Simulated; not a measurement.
# Bi4Th2, r2SCAN: a self-consistent calculation at fixed positions

Program: an electronic-structure code (development build), plane waves with its own PAW datasets. The cell is strained, with displaced atoms. It was generated, and needn't be a real material.

## Input

Lengths are in Å, energies in eV and positions fractional. Keys for the starting density, mixing and convergence are left out.

```yaml
crystal:
  lattice:
    - [4.527797, -0.056799, 0.086449]
    - [-0.056799, 4.483342, -0.046788]
    - [0.17894, -0.096846, 9.263222]
  atoms:
    - { symbol: Bi, position: [0.017646, 0.989116, 0.002872] }
    - { symbol: Bi, position: [0.545099, 0.559559, 0.982978] }
    - { symbol: Bi, position: [0.428245, 0.853425, 0.579025] }
    - { symbol: Bi, position: [0.047269, 0.526152, 0.356564] }
    - { symbol: Th, position: [0.474179, 0.007445, 0.265749] }
    - { symbol: Th, position: [0.003378, 0.492527, 0.739731] }
kpoints:
  mp_grid: { grid: [4, 4, 2], shift: [0.5, 0.0, 0.5] }
magnetization:
  spin_polarized: false
scf:
  occupations: { method: fermi_dirac }
  lower_state_search: "off"
hamiltonian:
  pseudopotentials: { kind: paw }
  xc: r2scan
basis:
  ecutwfc: 500
```

## Result

- Free energy: -76134.7475 eV per cell, -12689.1246 eV per atom (its zero depends on the PAW datasets)
- Energy extrapolated to zero smearing: -76134.6966 eV per cell
- Valence electrons: 84
- k-points at the start of the run: 16
- Spin: not polarised

Electrons near each atom are the smooth valence density's integral over a sphere (radii in Å: Bi 1.40, Th 1.40). The spheres may overlap, only waves up to 11 Å⁻¹ are summed, and the values aren't ionic charges.

| Atom | Electrons |
|---|---|
| Bi 1 | 13.04 |
| Bi 2 | 13.07 |
| Bi 3 | 13.11 |
| Bi 4 | 13.08 |
| Th 5 | 8.57 |
| Th 6 | 8.55 |

Long-wave Fourier components of the smooth valence density, as the integral over the cell of the density times exp(-iG·r), in electrons:

| h k l | d, Å | Re | Im |
|---|---|---|---|
| 0 0 1 | 9.257 | 5.10 | -3.02 |
| 0 0 2 | 4.628 | 11.6 | 4.00 |
| 1 0 0 | 4.524 | 1.06 | -7.55 |
| 0 1 0 | 4.482 | -3.44 | 14.8 |
| 1 0 1 | 4.127 | 1.26 | 6.52 |
| 0 1 -1 | 4.066 | 4.33 | -1.44 |
| 1 0 -1 | 4.005 | 4.05 | 9.06 |
| 0 1 1 | 4.002 | -1.69 | -6.04 |
| 1 0 2 | 3.299 | -7.01 | 12.1 |
| 0 1 -2 | 3.252 | 1.81 | 20.6 |
| 1 -1 0 | 3.224 | -7.72 | 3.64 |
| 0 1 2 | 3.188 | 9.26 | -5.85 |
| 1 0 -2 | 3.175 | -4.46 | -10.1 |
| 1 1 0 | 3.146 | -2.32 | -10.6 |

This state isn't known to be the ground state.
